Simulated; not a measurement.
# Lu, a composed functional: a self-consistent calculation at fixed positions

Program: an electronic-structure code (development build), plane waves with its own PAW datasets. The system is an isolated atom, molecule or cluster in a periodic box.

## Input

Lengths are in Å, energies in eV and positions fractional. Keys for the starting density, mixing and convergence are left out.

```yaml
crystal:
  lattice:
    - [7.485468, 0.0, 0.0]
    - [0.0, 7.485468, 0.0]
    - [0.0, 0.0, 7.485468]
  atoms:
    - { symbol: Lu, position: [0.5, 0.5, 0.5], spin: 1.0 }
kpoints:
  mp_grid: { grid: [1, 1, 1], shift: [0.0, 0.0, 0.0] }
magnetization:
  spin_polarized: true
scf:
  occupations: { method: gaussian, width: 0.0149 }
hamiltonian:
  pseudopotentials: { kind: paw }
  xc: { exchange: r2scan, correlation: pbesol }
basis:
  ecutwfc: 500
```

## Result

- Free energy: -14751.2641 eV per cell, -14751.2641 eV per atom (its zero depends on the PAW datasets)
- Energy extrapolated to zero smearing: -14751.2641 eV per cell
- Valence electrons: 25
- k-points at the start of the run: 1 (the crystal's symmetry wasn't imposed)
- Spin: collinear
- Total spin moment of the cell: about 1.0 μB

Electrons near each atom are the smooth valence density's integral over a sphere (radii in Å: Lu 1.40). The spheres may overlap, only waves up to 11 Å⁻¹ are summed, and the values aren't ionic charges. The spin moments are the program's own, from other spheres that don't overlap.

| Atom | Electrons | Spin moment, μB |
|---|---|---|
| Lu 1 | 22.69 | 0.98 |

Long-wave Fourier components of the smooth valence density, as its integral over the cell times exp(-iG·r), in electrons:

| h k l | d, Å | Re | Im |
|---|---|---|---|
| 0 0 1 | 7.486 | -23.0 | 0.00 |
| 0 1 0 | 7.486 | -22.9 | 0.00 |
| 1 0 0 | 7.486 | -22.9 | 0.00 |
| 0 1 1 | 5.293 | 21.4 | 0.00 |
| 0 1 -1 | 5.293 | 21.4 | 0.00 |
| 1 0 1 | 5.293 | 21.4 | 0.00 |
| 1 0 -1 | 5.293 | 21.4 | 0.00 |
| 1 1 0 | 5.293 | 21.3 | 0.00 |
| 1 -1 0 | 5.293 | 21.3 | 0.00 |
| 1 1 1 | 4.322 | -20.1 | 0.00 |
| 1 1 -1 | 4.322 | -20.1 | 0.00 |
| 1 -1 1 | 4.322 | -20.1 | 0.00 |
| 1 -1 -1 | 4.322 | -20.1 | 0.00 |
| 0 0 2 | 3.743 | 19.3 | 0.00 |

This state isn't known to be the ground state.
